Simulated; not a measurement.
# Cr6Ir2, PBE: a self-consistent calculation at fixed positions

Program: an electronic-structure code (development build), plane waves with its own PAW datasets. The cell matches entry 1525149 of the Crystallography Open Database, at 0.971 times its volume per atom.

## Input

Lengths are in Å, energies in eV and positions fractional. Keys for the starting density, mixing and convergence are left out.

```yaml
crystal:
  lattice:
    - [4.622376, 0.0, 0.0]
    - [0.0, 4.622376, 0.0]
    - [0.0, 0.0, 4.622376]
  atoms:
    - { symbol: Cr, position: [0.25, 0.0, 0.5] }
    - { symbol: Cr, position: [0.5, 0.75, 0.0] }
    - { symbol: Cr, position: [0.75, 0.0, 0.5] }
    - { symbol: Cr, position: [0.5, 0.25, 0.0] }
    - { symbol: Cr, position: [0.0, 0.5, 0.75] }
    - { symbol: Cr, position: [0.0, 0.5, 0.25] }
    - { symbol: Ir, position: [0.0, 0.0, 0.0] }
    - { symbol: Ir, position: [0.5, 0.5, 0.5] }
kpoints:
  mp_grid: { grid: [4, 4, 4], shift: [0.5, 0.5, 0.5] }
magnetization:
  spin_polarized: false
scf:
  occupations: { method: fermi_dirac }
  lower_state_search: "off"
hamiltonian:
  pseudopotentials: { kind: paw }
  xc: pbe
basis:
  ecutwfc: 420
```

## Result

- Free energy: -44137.9552 eV per cell, -5517.2444 eV per atom (its zero depends on the PAW datasets)
- Energy extrapolated to zero smearing: -44137.7963 eV per cell
- Valence electrons: 118
- k-points at the start of the run: 4
- Spin: not polarised

Electrons near each atom are the smooth valence density's integral over a sphere (radii in Å: Cr 1.40, Ir 1.40). The spheres may overlap, only waves up to 11 Å⁻¹ are summed, and the values aren't ionic charges.

| Atom | Electrons |
|---|---|
| Cr 1 | 13.97 |
| Cr 2 | 13.97 |
| Cr 3 | 13.97 |
| Cr 4 | 13.97 |
| Cr 5 | 13.97 |
| Cr 6 | 13.97 |
| Ir 7 | 16.41 |
| Ir 8 | 16.41 |

Long-wave Fourier components of the smooth valence density, as its integral over the cell times exp(-iG·r), in electrons:

| h k l | d, Å | Re | Im |
|---|---|---|---|
| 0 1 1 | 3.268 | 1.60 | 0.00 |
| 0 1 -1 | 3.268 | 1.60 | 0.00 |
| 1 0 1 | 3.268 | 1.60 | 0.00 |
| 1 0 -1 | 3.268 | 1.60 | 0.00 |
| 1 1 0 | 3.268 | 1.60 | 0.00 |
| 1 -1 0 | 3.268 | 1.60 | 0.00 |
| 0 0 2 | 2.311 | 29.7 | 0.00 |
| 0 2 0 | 2.311 | 29.7 | 0.00 |
| 2 0 0 | 2.311 | 29.7 | 0.00 |
| 0 1 2 | 2.067 | 27.1 | 0.00 |
| 0 1 -2 | 2.067 | 27.1 | 0.00 |
| 0 2 1 | 2.067 | -27.1 | 0.00 |
| 0 2 -1 | 2.067 | -27.1 | 0.00 |
| 1 0 2 | 2.067 | -27.1 | 0.00 |

This state isn't known to be the ground state.
